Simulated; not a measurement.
# FeO2H2, a composed functional: a self-consistent calculation at fixed positions

Program: an electronic-structure code (development build), plane waves with its own PAW datasets. The cell is a known structure type with other elements put in, at an estimated volume. It was generated, and needn't be a real material.

## Input

Lengths are in Å, energies in eV and positions fractional. Keys for the starting density, mixing and convergence are left out.

```yaml
crystal:
  lattice:
    - [3.118247, 0.0, 0.0]
    - [-1.559123, 2.700482, 0.0]
    - [0.0, 0.0, 4.5934]
  atoms:
    - { symbol: Fe, position: [0.0, 0.0, 0.0], spin: 4.0 }
    - { symbol: O, position: [0.3333, 0.6667, 0.2153] }
    - { symbol: O, position: [0.6667, 0.3333, 0.7847] }
    - { symbol: H, position: [0.3333, 0.6667, 0.4537] }
    - { symbol: H, position: [0.6667, 0.3333, 0.5463] }
kpoints:
  mp_grid: { grid: [7, 7, 4], shift: [0, 0, 0] }
magnetization:
  spin_polarized: true
scf:
  occupations: { method: fermi_dirac }
hamiltonian:
  pseudopotentials: { kind: paw }
  xc: { exchange: pbe, correlation: pbe, exx: { coeff: 0.21 } }
basis:
  ecutwfc: 420
```

## Result

- Free energy: -5645.8790 eV per cell, -1129.1758 eV per atom (its zero depends on the PAW datasets)
- Energy extrapolated to zero smearing: -5645.8790 eV per cell
- Valence electrons: 30
- k-points at the start of the run: 60
- Spin: collinear
- Total spin moment of the cell: about 4.0 μB

Electrons near each atom are the smooth valence density's integral over a sphere (radii in Å: Fe 1.40, O 0.95, H 0.66). The spheres may overlap, only waves up to 11 Å⁻¹ are summed, and the values aren't ionic charges. The spin moments are the program's own, from other spheres that don't overlap.

| Atom | Electrons | Spin moment, μB |
|---|---|---|
| Fe 1 | 15.80 | 3.43 |
| O 2 | 5.84 | 0.07 |
| O 3 | 5.84 | 0.07 |
| H 4 | 0.79 | 0.00 |
| H 5 | 0.79 | 0.00 |

Long-wave Fourier components of the smooth valence density, as its integral over the cell times exp(-iG·r), in electrons:

| h k l | d, Å | Re | Im |
|---|---|---|---|
| 0 0 1 | 4.593 | 14.4 | 0.00 |
| 0 1 0 | 2.700 | 6.15 | 0.00 |
| 1 0 0 | 2.700 | 6.15 | 0.00 |
| 1 -1 0 | 2.700 | 6.14 | 0.00 |
| 1 0 1 | 2.328 | 2.85 | 0.00 |
| 1 0 -1 | 2.328 | 15.7 | 0.00 |
| 0 1 1 | 2.328 | 15.7 | 0.00 |
| 0 1 -1 | 2.328 | 2.85 | 0.00 |
| 1 -1 1 | 2.328 | 15.7 | 0.00 |
| 1 -1 -1 | 2.328 | 2.85 | 0.00 |
| 0 0 2 | 2.297 | 3.37 | 0.00 |
| 0 1 2 | 1.750 | 10.9 | 0.00 |
| 0 1 -2 | 1.750 | 7.79 | 0.00 |
| 1 0 2 | 1.750 | 7.79 | 0.00 |

This state isn't known to be the ground state.
